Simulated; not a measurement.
# IYbBi2O4, LDA with spin-orbit coupling: a self-consistent calculation at fixed positions

Program: an electronic-structure code (development build), plane waves with its own PAW datasets. The cell is strained, with displaced atoms. It was generated, and needn't be a real material.

## Input

Lengths are in Å, energies in eV and positions fractional. Keys for the starting density, mixing and convergence are left out.

```yaml
crystal:
  lattice:
    - [3.863395, -0.03688, 0.025143]
    - [-0.03688, 3.907407, -0.052522]
    - [0.061952, -0.129415, 9.866393]
  atoms:
    - { symbol: I, position: [0.998026, 0.030824, 0.485867] }
    - { symbol: Yb, position: [0.038711, 0.032322, 0.016269] }
    - { symbol: Bi, position: [0.484372, 0.469526, 0.756039] }
    - { symbol: Bi, position: [0.479747, 0.47277, 0.240065] }
    - { symbol: O, position: [0.535775, 0.997203, 0.862346] }
    - { symbol: O, position: [0.001616, 0.488579, 0.844779] }
    - { symbol: O, position: [0.466656, 0.024554, 0.156071] }
    - { symbol: O, position: [0.021272, 0.524579, 0.156594] }
kpoints:
  mp_grid: { grid: [5, 5, 2], shift: [0.5, 0.0, 0.5] }
magnetization:
  noncollinear: true
  spin_orbit: true
scf:
  occupations: { method: fermi_dirac }
hamiltonian:
  pseudopotentials: { kind: paw_fr }
  xc: lda
basis:
  ecutwfc: 420
```

## Result

- Free energy: -47409.1513 eV per cell, -5926.1439 eV per atom (its zero depends on the PAW datasets)
- Energy extrapolated to zero smearing: -47409.0119 eV per cell
- Valence electrons: 95
- k-points at the start of the run: 25
- Spin: spinor wavefunctions, with every site's spin moment under 0.01 μB

Electrons near each atom are the smooth valence density's integral over a sphere (radii in Å: I 1.40, Yb 1.40, Bi 1.40, O 0.95). The spheres may overlap, only waves up to 11 Å⁻¹ are summed, and the values aren't ionic charges.

| Atom | Electrons |
|---|---|
| I 1 | 15.05 |
| Yb 2 | 22.03 |
| Bi 3 | 12.94 |
| Bi 4 | 13.26 |
| O 5 | 5.63 |
| O 6 | 5.68 |
| O 7 | 5.80 |
| O 8 | 5.75 |

Long-wave Fourier components of the smooth valence density, as its integral over the cell times exp(-iG·r), in electrons:

| h k l | d, Å | Re | Im |
|---|---|---|---|
| 0 0 1 | 9.863 | 21.7 | -4.16 |
| 0 0 2 | 4.932 | 3.68 | -1.77 |
| 0 1 0 | 3.906 | 11.0 | -9.91 |
| 1 0 0 | 3.863 | 11.0 | -7.14 |
| 0 1 -1 | 3.665 | 5.97 | 1.42 |
| 1 0 1 | 3.612 | 1.78 | -7.30 |
| 0 1 1 | 3.599 | 5.75 | -4.79 |
| 1 0 -1 | 3.582 | 7.58 | -2.37 |
| 0 0 3 | 3.288 | -14.6 | -6.49 |
| 0 1 -2 | 3.102 | 43.2 | -1.48 |
| 1 0 2 | 3.059 | 37.4 | -2.83 |
| 0 1 2 | 3.023 | 41.9 | -3.16 |
| 1 0 -2 | 3.023 | 43.6 | -0.35 |
| 1 -1 0 | 2.772 | 22.5 | 0.07 |

This state isn't known to be the ground state.
